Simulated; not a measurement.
# As4Th2, PBE: a self-consistent calculation at fixed positions

Program: an electronic-structure code (development build), plane waves with its own PAW datasets. The cell matches entry 9008345 of the Crystallography Open Database, at 1.020 times its volume per atom.

## Input

Lengths are in Å, energies in eV and positions fractional. Keys for the starting density, mixing and convergence are left out.

```yaml
crystal:
  lattice:
    - [4.113518, 0.0, 0.0]
    - [0.0, 4.113518, 0.0]
    - [0.0, 0.0, 8.63275]
  atoms:
    - { symbol: As, position: [0.0, 0.0, 0.0] }
    - { symbol: As, position: [0.5, 0.5, 0.0] }
    - { symbol: As, position: [0.5, 0.0, 0.64] }
    - { symbol: As, position: [0.0, 0.5, 0.36] }
    - { symbol: Th, position: [0.5, 0.0, 0.28] }
    - { symbol: Th, position: [0.0, 0.5, 0.72] }
kpoints:
  mp_grid: { grid: [5, 5, 2], shift: [0.0, 0.0, 0.5] }
magnetization:
  spin_polarized: false
scf:
  occupations: { method: fermi_dirac }
  lower_state_search: "off"
hamiltonian:
  pseudopotentials: { kind: paw }
  xc: pbe
basis:
  ecutwfc: 420
```

## Result

- Free energy: -45898.1880 eV per cell, -7649.6980 eV per atom (its zero depends on the PAW datasets)
- Energy extrapolated to zero smearing: -45898.1487 eV per cell
- Valence electrons: 84
- k-points at the start of the run: 6
- Spin: not polarised

Electrons near each atom are the smooth valence density's integral over a sphere (radii in Å: As 1.40, Th 1.40). The spheres may overlap, only waves up to 11 Å⁻¹ are summed, and the values aren't ionic charges.

| Atom | Electrons |
|---|---|
| As 1 | 13.95 |
| As 2 | 13.95 |
| As 3 | 14.21 |
| As 4 | 14.21 |
| Th 5 | 8.54 |
| Th 6 | 8.54 |

Long-wave Fourier components of the smooth valence density, as its integral over the cell times exp(-iG·r), in electrons:

| h k l | d, Å | Re | Im |
|---|---|---|---|
| 0 0 1 | 8.633 | 6.36 | 0.00 |
| 0 0 2 | 4.316 | 7.26 | 0.00 |
| 0 1 1 | 3.713 | 0.00 | 6.90 |
| 0 1 -1 | 3.713 | 0.00 | -6.90 |
| 1 0 1 | 3.713 | 0.00 | -6.90 |
| 1 0 -1 | 3.713 | 0.00 | 6.90 |
| 0 1 2 | 2.978 | 0.00 | -17.0 |
| 0 1 -2 | 2.978 | 0.00 | 17.0 |
| 1 0 2 | 2.978 | 0.00 | 17.0 |
| 1 0 -2 | 2.978 | 0.00 | -17.0 |
| 1 1 0 | 2.909 | -7.12 | 0.00 |
| 1 -1 0 | 2.909 | -7.12 | 0.00 |
| 0 0 3 | 2.878 | 40.3 | 0.00 |
| 1 1 1 | 2.756 | 32.2 | 0.00 |

This state isn't known to be the ground state.
